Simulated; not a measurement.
# RbHgS3, r2SCAN: a self-consistent calculation at fixed positions

Program: an electronic-structure code (development build), plane waves with its own PAW datasets. The cell is a known structure type with other elements put in, then strained and with its atoms displaced. It was generated, and needn't be a real material.

## Input

Lengths are in Å, energies in eV and positions fractional. Keys for the starting density, mixing and convergence are left out.

```yaml
crystal:
  lattice:
    - [4.749673, -0.148502, 0.020123]
    - [-0.148502, 4.899777, 0.136489]
    - [0.020123, 0.136489, 4.954329]
  atoms:
    - { symbol: Rb, position: [0.040248, 0.052233, 0.99704] }
    - { symbol: Hg, position: [0.495036, 0.529918, 0.490517] }
    - { symbol: S, position: [0.996327, 0.493718, 0.522906] }
    - { symbol: S, position: [0.488517, 0.001336, 0.570931] }
    - { symbol: S, position: [0.556448, 0.513798, 0.949111] }
kpoints:
  mp_grid: { grid: [4, 4, 4], shift: [0.5, 0.5, 0.0] }
magnetization:
  spin_polarized: false
scf:
  occupations: { method: fermi_dirac, width: 0.1146 }
  lower_state_search: "off"
hamiltonian:
  pseudopotentials: { kind: paw }
  xc: r2scan
basis:
  ecutwfc: 500
```

## Result

- Free energy: -19822.2211 eV per cell, -3964.4442 eV per atom (its zero depends on the PAW datasets)
- Energy extrapolated to zero smearing: -19822.1286 eV per cell
- Valence electrons: 47
- k-points at the start of the run: 32
- Spin: not polarised

Electrons near each atom are the smooth valence density's integral over a sphere (radii in Å: Rb 1.40, Hg 1.40, S 1.32). The spheres may overlap, only waves up to 11 Å⁻¹ are summed, and the values aren't ionic charges.

| Atom | Electrons |
|---|---|
| Rb 1 | 7.51 |
| Hg 2 | 18.95 |
| S 3 | 5.32 |
| S 4 | 5.25 |
| S 5 | 5.28 |

Long-wave Fourier components of the smooth valence density, as its integral over the cell times exp(-iG·r), in electrons:

| h k l | d, Å | Re | Im |
|---|---|---|---|
| 0 0 1 | 4.948 | -14.1 | 3.11 |
| 0 1 0 | 4.887 | -14.3 | 1.14 |
| 1 0 0 | 4.743 | -14.0 | -0.79 |
| 0 1 1 | 3.578 | 15.8 | -2.98 |
| 1 -1 0 | 3.514 | 15.1 | 2.33 |
| 1 0 1 | 3.443 | 15.0 | -0.52 |
| 1 0 -1 | 3.406 | 15.3 | 1.32 |
| 0 1 -1 | 3.384 | 14.9 | -4.50 |
| 1 1 0 | 3.303 | 13.7 | -6.30 |
| 1 -1 -1 | 2.909 | -1.39 | -1.53 |
| 1 -1 1 | 2.823 | -0.78 | -3.99 |
| 1 1 1 | 2.806 | -1.83 | -2.20 |
| 1 1 -1 | 2.692 | -2.71 | 0.44 |
| 0 0 2 | 2.474 | 17.5 | 0.65 |

This state isn't known to be the ground state.
